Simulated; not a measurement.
# F8Ba2Cu2, r2SCAN: a self-consistent calculation at fixed positions

Program: an electronic-structure code (development build), plane waves with its own PAW datasets. The cell is strained, with displaced atoms. It was generated, and needn't be a real material.

## Input

Lengths are in Å, energies in eV and positions fractional. Keys for the starting density, mixing and convergence are left out.

```yaml
crystal:
  lattice:
    - [4.466857, 0.001786, 0.00363]
    - [2.230641, -6.971766, 0.001625]
    - [-0.004502, -0.000151, -5.540856]
  atoms:
    - { symbol: F, position: [0.920821, 0.135215, 0.970819] }
    - { symbol: F, position: [0.092624, 0.850615, 0.467884] }
    - { symbol: F, position: [0.505971, 0.044781, 0.661409] }
    - { symbol: F, position: [0.519174, 0.949158, 0.136451] }
    - { symbol: F, position: [0.302276, 0.394414, 0.729166] }
    - { symbol: F, position: [0.683479, 0.625067, 0.248789] }
    - { symbol: F, position: [0.331259, 0.317492, 0.254212] }
    - { symbol: F, position: [0.660915, 0.640376, 0.744144] }
    - { symbol: Ba, position: [0.194824, 0.72628, 0.028616] }
    - { symbol: Ba, position: [0.878366, 0.284118, 0.505665] }
    - { symbol: Cu, position: [0.416759, 0.183331, 0.967446] }
    - { symbol: Cu, position: [0.619649, 0.807251, 0.485481] }
kpoints:
  mp_grid: { grid: [4, 3, 3], shift: [0.0, 0.5, 0.0] }
magnetization:
  spin_polarized: false
scf:
  occupations: { method: fermi_dirac }
  lower_state_search: "off"
hamiltonian:
  pseudopotentials: { kind: paw }
  xc: r2scan
basis:
  ecutwfc: 500
```

## Result

- Free energy: -31681.0060 eV per cell, -2640.0838 eV per atom (its zero depends on the PAW datasets)
- Energy extrapolated to zero smearing: -31680.9201 eV per cell
- Valence electrons: 114
- k-points at the start of the run: 19
- Spin: not polarised

Electrons near each atom are the smooth valence density's integral over a sphere (radii in Å: F 0.96, Ba 1.40, Cu 1.40). The spheres may overlap, only waves up to 11 Å⁻¹ are summed, and the values aren't ionic charges.

| Atom | Electrons |
|---|---|
| F 1 | 6.71 |
| F 2 | 6.71 |
| F 3 | 6.74 |
| F 4 | 6.75 |
| F 5 | 6.74 |
| F 6 | 6.79 |
| F 7 | 6.76 |
| F 8 | 6.76 |
| Ba 9 | 7.37 |
| Ba 10 | 7.33 |
| Cu 11 | 19.06 |
| Cu 12 | 19.05 |

Long-wave Fourier components of the smooth valence density, as the integral over the cell of the density times exp(-iG·r), in electrons:

| h k l | d, Å | Re | Im |
|---|---|---|---|
| 0 1 0 | 6.973 | 14.8 | 0.80 |
| 0 0 1 | 5.541 | -0.76 | 1.41 |
| 0 1 1 | 4.338 | 11.3 | -26.1 |
| 0 1 -1 | 4.338 | -5.01 | -25.3 |
| 1 0 0 | 4.255 | -32.6 | 1.74 |
| 1 1 0 | 4.253 | -30.1 | 0.19 |
| 0 2 0 | 3.486 | -26.4 | -2.16 |
| 1 0 -1 | 3.377 | -5.04 | -15.3 |
| 1 1 -1 | 3.376 | 6.81 | 15.0 |
| 1 0 1 | 3.372 | -1.80 | -19.6 |
| 1 1 1 | 3.371 | -1.70 | 14.0 |
| 1 -1 0 | 3.222 | 12.6 | 1.15 |
| 1 2 0 | 3.220 | 13.5 | 4.59 |
| 0 2 1 | 2.951 | 11.1 | -25.5 |

This state isn't known to be the ground state.
